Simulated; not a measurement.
# In2Li2Te4, PBEsol: a self-consistent calculation at fixed positions

Program: an electronic-structure code (development build), plane waves with its own PAW datasets. The cell is a known structure type with other elements put in, then strained and with its atoms displaced. It was generated, and needn't be a real material.

## Input

Lengths are in Å, energies in eV and positions fractional. Keys for the starting density, mixing and convergence are left out.

```yaml
crystal:
  lattice:
    - [-0.029807, 5.606145, -0.068934]
    - [5.461238, -0.029807, 0.052168]
    - [2.66002, 2.861764, -5.999701]
  atoms:
    - { symbol: In, position: [0.002054, 0.987267, 0.002035] }
    - { symbol: In, position: [0.737148, 0.252909, 0.496297] }
    - { symbol: Li, position: [0.497412, 0.50577, 0.004762] }
    - { symbol: Li, position: [0.258403, 0.751002, 0.496871] }
    - { symbol: Te, position: [0.259209, 0.253605, 0.493802] }
    - { symbol: Te, position: [0.997613, 0.494208, 0.998845] }
    - { symbol: Te, position: [0.502194, 0.994444, 0.000221] }
    - { symbol: Te, position: [0.746251, 0.752976, 0.501525] }
kpoints:
  mp_grid: { grid: [4, 4, 3], shift: [0.0, 0.5, 0.0] }
magnetization:
  spin_polarized: false
scf:
  occupations: { method: gaussian, width: 0.1487 }
  lower_state_search: "off"
hamiltonian:
  pseudopotentials: { kind: paw }
  xc: pbesol
basis:
  ecutwfc: 420
```

## Result

- Free energy: -39065.7108 eV per cell, -4883.2139 eV per atom (its zero depends on the PAW datasets)
- Energy extrapolated to zero smearing: -39065.6861 eV per cell
- Valence electrons: 96
- k-points at the start of the run: 24
- Spin: not polarised

Electrons near each atom are the smooth valence density's integral over a sphere (radii in Å: In 1.40, Li 1.40, Te 1.40). The spheres may overlap, only waves up to 11 Å⁻¹ are summed, and the values aren't ionic charges.

| Atom | Electrons |
|---|---|
| In 1 | 11.56 |
| In 2 | 11.57 |
| Li 3 | 2.78 |
| Li 4 | 2.77 |
| Te 5 | 14.25 |
| Te 6 | 14.26 |
| Te 7 | 14.24 |
| Te 8 | 14.26 |

Long-wave Fourier components of the smooth valence density, as the integral over the cell of the density times exp(-iG·r), in electrons:

| h k l | d, Å | Re | Im |
|---|---|---|---|
| 0 0 1 | 5.989 | 0.01 | -0.84 |
| 1 0 1 | 5.125 | 9.58 | -7.69 |
| 1 0 0 | 5.029 | 5.91 | 8.12 |
| 0 1 0 | 5.004 | 7.68 | -7.04 |
| 0 1 1 | 4.934 | 7.28 | 8.60 |
| 1 -1 0 | 3.932 | 0.01 | -0.66 |
| 1 1 1 | 3.891 | 0.03 | -1.74 |
| 1 -1 1 | 3.334 | -20.9 | 0.41 |
| 1 0 2 | 3.290 | 5.20 | 6.30 |
| 1 1 2 | 3.268 | -20.5 | 0.34 |
| 1 1 0 | 3.257 | -20.4 | 0.92 |
| 0 1 -1 | 3.252 | 6.83 | 6.88 |
| 1 -1 -1 | 3.242 | -20.3 | 0.99 |
| 1 0 -1 | 3.215 | 7.92 | -5.92 |

This state isn't known to be the ground state.
